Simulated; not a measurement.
# Sr2, a composed functional: a self-consistent calculation at fixed positions

Program: an electronic-structure code (development build), plane waves with its own PAW datasets. The cell is a known structure type with other elements put in, at an estimated volume. It was generated, and needn't be a real material.

## Input

Lengths are in Å, energies in eV and positions fractional. Keys for the starting density, mixing and convergence are left out.

```yaml
crystal:
  lattice:
    - [1.893741, 3.280051, 0.0]
    - [-1.893741, 3.280051, 0.0]
    - [0.0, 0.0, 5.992532]
  atoms:
    - { symbol: Sr, position: [0.33333, 0.33334, 0.25] }
    - { symbol: Sr, position: [0.66666, 0.66667, 0.75] }
kpoints:
  mp_grid: { grid: [4, 4, 2], shift: [0, 0, 0] }
magnetization:
  spin_polarized: false
scf:
  occupations: { method: fermi_dirac, width: 0.1135 }
hamiltonian:
  pseudopotentials: { kind: paw }
  xc:
    exchange: hjs_pbesol
    correlation: pbesol
    exx: { coeff: 0.317, omega: 0.28 }
basis:
  ecutwfc: 420
```

## Result

The hybrid ran on the mesh above. Its free energy and density were then corrected to a 6×6×3 mesh, by adding the change that a PBEsol run showed between the two meshes.

- Free energy: -7026.7407 eV per cell, -3513.3703 eV per atom (its zero depends on the PAW datasets)
- Valence electrons: 20
- k-points at the start of the run: 8
- Spin: not polarised

Electrons near each atom are the smooth valence density's integral over a sphere (radii in Å: Sr 1.40). The spheres may overlap, only waves up to 11 Å⁻¹ are summed, and the values aren't ionic charges.

| Atom | Electrons |
|---|---|
| Sr 1 | 8.09 |
| Sr 2 | 8.09 |

Long-wave Fourier components of the smooth valence density, as its integral over the cell times exp(-iG·r), in electrons:

| h k l | d, Å | Re | Im |
|---|---|---|---|
| 0 1 0 | 3.280 | -4.91 | 0.00 |
| 1 0 0 | 3.280 | -4.91 | 0.00 |
| 1 1 0 | 3.280 | -4.91 | 0.00 |
| 0 0 2 | 2.996 | -9.08 | 0.00 |
| 0 1 1 | 2.877 | -7.58 | 0.00 |
| 0 1 -1 | 2.877 | 7.58 | 0.00 |
| 1 0 1 | 2.877 | -7.58 | 0.00 |
| 1 0 -1 | 2.877 | 7.58 | 0.00 |
| 1 1 1 | 2.877 | 7.58 | 0.00 |
| 1 1 -1 | 2.877 | -7.58 | 0.00 |
| 0 1 2 | 2.212 | 2.96 | 0.00 |
| 0 1 -2 | 2.212 | 2.96 | 0.00 |
| 1 0 2 | 2.212 | 2.96 | 0.00 |
| 1 0 -2 | 2.212 | 2.96 | 0.00 |

This state isn't known to be the ground state.
